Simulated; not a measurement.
# TlSr3F8, r2SCAN: a self-consistent calculation at fixed positions

Program: an electronic-structure code (development build), plane waves with its own PAW datasets. The cell is a known structure type with other elements put in, at an estimated volume. It was generated, and needn't be a real material.

## Input

Lengths are in Å, energies in eV and positions fractional. Keys for the starting density, mixing and convergence are left out.

```yaml
crystal:
  lattice:
    - [0.0, 5.851815, 0.0]
    - [5.851815, 0.0, 0.0]
    - [2.925908, 2.925908, -5.833103]
  atoms:
    - { symbol: Tl, position: [0.0, 0.0, 0.0] }
    - { symbol: Sr, position: [0.25, 0.75, 0.5] }
    - { symbol: Sr, position: [0.75, 0.25, 0.5] }
    - { symbol: Sr, position: [0.5, 0.5, 0.0] }
    - { symbol: F, position: [0.35021, 0.35021, 0.76618] }
    - { symbol: F, position: [0.35021, 0.88361, 0.76618] }
    - { symbol: F, position: [0.88361, 0.88361, 0.76618] }
    - { symbol: F, position: [0.88361, 0.35021, 0.76618] }
    - { symbol: F, position: [0.64979, 0.11639, 0.23382] }
    - { symbol: F, position: [0.64979, 0.64979, 0.23382] }
    - { symbol: F, position: [0.11639, 0.64979, 0.23382] }
    - { symbol: F, position: [0.11639, 0.11639, 0.23382] }
kpoints:
  mp_grid: { grid: [4, 4, 3], shift: [0.0, 0.0, 0.5] }
magnetization:
  spin_polarized: false
scf:
  occupations: { method: fermi_dirac }
  lower_state_search: "off"
hamiltonian:
  pseudopotentials: { kind: paw }
  xc: r2scan
basis:
  ecutwfc: 500
```

## Result

- Free energy: -28621.2694 eV per cell, -2385.1058 eV per atom (its zero depends on the PAW datasets)
- Energy extrapolated to zero smearing: -28621.2218 eV per cell
- Valence electrons: 99
- k-points at the start of the run: 17
- Spin: not polarised

Electrons near each atom are the smooth valence density's integral over a sphere (radii in Å: Tl 1.40, Sr 1.40, F 0.96). The spheres may overlap, only waves up to 11 Å⁻¹ are summed, and the values aren't ionic charges.

| Atom | Electrons |
|---|---|
| Tl 1 | 11.15 |
| Sr 2 | 7.98 |
| Sr 3 | 7.98 |
| Sr 4 | 7.97 |
| F 5 | 6.73 |
| F 6 | 6.73 |
| F 7 | 6.73 |
| F 8 | 6.73 |
| F 9 | 6.73 |
| F 10 | 6.73 |
| F 11 | 6.73 |
| F 12 | 6.73 |

Long-wave Fourier components of the smooth valence density, as its integral over the cell times exp(-iG·r), in electrons:

| h k l | d, Å | Re | Im |
|---|---|---|---|
| 0 0 1 | 5.833 | 8.43 | 0.00 |
| 0 1 0 | 5.231 | 7.01 | 0.00 |
| 1 0 0 | 5.231 | 7.01 | 0.00 |
| 0 1 1 | 5.231 | 7.01 | 0.00 |
| 1 0 1 | 5.231 | 7.01 | 0.00 |
| 1 -1 0 | 4.138 | 3.19 | 0.00 |
| 1 1 1 | 4.138 | 3.19 | 0.00 |
| 1 1 0 | 3.375 | 23.7 | 0.00 |
| 1 -1 1 | 3.375 | 23.7 | 0.00 |
| 1 -1 -1 | 3.375 | 23.7 | 0.00 |
| 1 1 2 | 3.375 | 23.7 | 0.00 |
| 0 1 -1 | 3.239 | -0.51 | 0.00 |
| 1 0 -1 | 3.239 | -0.51 | 0.00 |
| 0 1 2 | 3.239 | -0.51 | 0.00 |

This state isn't known to be the ground state.
